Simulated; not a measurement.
# Sc2Cu2, PBEsol: a self-consistent calculation at fixed positions

Program: an electronic-structure code (development build), plane waves with its own PAW datasets. The cell is strained, with displaced atoms. It was generated, and needn't be a real material.

## Input

Lengths are in Å, energies in eV and positions fractional. Keys for the starting density, mixing and convergence are left out.

```yaml
crystal:
  lattice:
    - [3.27255, 0.02615, -3.240153]
    - [0.018656, 3.209633, -0.007494]
    - [3.254377, 0.011161, 3.221981]
  atoms:
    - { symbol: Sc, position: [0.944694, 0.393929, 0.555457] }
    - { symbol: Sc, position: [0.508238, 0.476223, 0.943682] }
    - { symbol: Cu, position: [0.952518, 0.023023, 0.0072] }
    - { symbol: Cu, position: [0.480545, 0.001047, 0.545811] }
kpoints:
  mp_grid: { grid: [4, 6, 4], shift: [0.0, 0.5, 0.0] }
magnetization:
  spin_polarized: false
scf:
  occupations: { method: fermi_dirac }
  lower_state_search: "off"
hamiltonian:
  pseudopotentials: { kind: paw }
  xc: pbesol
basis:
  ecutwfc: 420
```

## Result

- Free energy: -17400.0828 eV per cell, -4350.0207 eV per atom (its zero depends on the PAW datasets)
- Energy extrapolated to zero smearing: -17400.0422 eV per cell
- Valence electrons: 60
- k-points at the start of the run: 48
- Spin: not polarised

Electrons near each atom are the smooth valence density's integral over a sphere (radii in Å: Sc 1.40, Cu 1.40). The spheres may overlap, only waves up to 11 Å⁻¹ are summed, and the values aren't ionic charges.

| Atom | Electrons |
|---|---|
| Sc 1 | 9.74 |
| Sc 2 | 9.80 |
| Cu 3 | 18.65 |
| Cu 4 | 18.72 |

Long-wave Fourier components of the smooth valence density, as its integral over the cell times exp(-iG·r), in electrons:

| h k l | d, Å | Re | Im |
|---|---|---|---|
| 1 0 0 | 4.605 | -1.12 | 6.23 |
| 0 0 1 | 4.579 | 0.67 | 9.84 |
| 1 0 1 | 3.263 | 16.3 | -0.72 |
| 1 0 -1 | 3.231 | 16.7 | 9.45 |
| 0 1 0 | 3.209 | 18.0 | -7.46 |
| 1 1 0 | 2.647 | 2.55 | -3.69 |
| 0 1 1 | 2.634 | 0.77 | 0.50 |
| 0 1 -1 | 2.622 | -2.04 | 0.67 |
| 1 -1 0 | 2.619 | -1.05 | 4.76 |
| 2 0 0 | 2.302 | 31.0 | 12.7 |
| 1 1 1 | 2.301 | 32.9 | 4.29 |
| 0 0 2 | 2.290 | 30.2 | -7.88 |
| 1 1 -1 | 2.282 | 29.3 | 10.8 |
| 1 -1 1 | 2.275 | 32.2 | 0.63 |

This state isn't known to be the ground state.
